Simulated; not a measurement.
# Na2Au2I4, a composed functional: a self-consistent calculation at fixed positions

Program: an electronic-structure code (development build), plane waves with its own PAW datasets. The cell is a known structure type with other elements put in, at an estimated volume. It was generated, and needn't be a real material.

## Input

Lengths are in Å, energies in eV and positions fractional. Keys for the starting density, mixing and convergence are left out.

```yaml
crystal:
  lattice:
    - [5.161739, 0.0, 0.0]
    - [2.58087, -7.534714, 0.0]
    - [0.0, 0.0, -7.532726]
  atoms:
    - { symbol: Na, position: [0.312, 0.376, 0.75] }
    - { symbol: Na, position: [0.688, 0.624, 0.25] }
    - { symbol: Au, position: [0.984, 0.032, 0.75] }
    - { symbol: Au, position: [0.016, 0.968, 0.25] }
    - { symbol: I, position: [0.118, 0.764, 0.0] }
    - { symbol: I, position: [0.882, 0.236, 0.5] }
    - { symbol: I, position: [0.882, 0.236, 0.0] }
    - { symbol: I, position: [0.118, 0.764, 0.5] }
kpoints:
  mp_grid: { grid: [4, 3, 3], shift: [0.5, 0.5, 0.5] }
magnetization:
  spin_polarized: false
scf:
  occupations: { method: fermi_dirac }
  lower_state_search: "off"
hamiltonian:
  pseudopotentials: { kind: paw }
  xc: { exchange: r2scan, correlation: pbe }
basis:
  ecutwfc: 500
```

## Result

- Free energy: -59412.2010 eV per cell, -7426.5251 eV per atom (its zero depends on the PAW datasets)
- Energy extrapolated to zero smearing: -59412.2001 eV per cell
- Valence electrons: 124
- k-points at the start of the run: 12
- Spin: not polarised

Electrons near each atom are the smooth valence density's integral over a sphere (radii in Å: Na 1.40, Au 1.40, I 1.40). The spheres may overlap, only waves up to 11 Å⁻¹ are summed, and the values aren't ionic charges.

| Atom | Electrons |
|---|---|
| Na 1 | 8.12 |
| Na 2 | 8.12 |
| Au 3 | 18.18 |
| Au 4 | 18.18 |
| I 5 | 15.32 |
| I 6 | 15.32 |
| I 7 | 15.32 |
| I 8 | 15.32 |

Long-wave Fourier components of the smooth valence density, as its integral over the cell times exp(-iG·r), in electrons:

| h k l | d, Å | Re | Im |
|---|---|---|---|
| 0 1 0 | 7.535 | 27.8 | 0.00 |
| 0 1 1 | 5.327 | 17.4 | 0.00 |
| 0 1 -1 | 5.327 | -17.4 | 0.00 |
| 1 0 0 | 4.883 | 65.7 | 0.00 |
| 1 1 0 | 4.883 | 65.7 | 0.00 |
| 1 0 1 | 4.098 | 10.6 | 0.00 |
| 1 0 -1 | 4.098 | -10.6 | 0.00 |
| 1 1 1 | 4.098 | -10.6 | 0.00 |
| 1 1 -1 | 4.098 | 10.6 | 0.00 |
| 0 2 0 | 3.767 | -21.7 | 0.00 |
| 0 0 2 | 3.766 | 6.19 | 0.00 |
| 1 2 0 | 3.600 | 10.3 | 0.00 |
| 1 -1 0 | 3.600 | 10.3 | 0.00 |
| 0 2 1 | 3.369 | -3.74 | 0.00 |

This state isn't known to be the ground state.
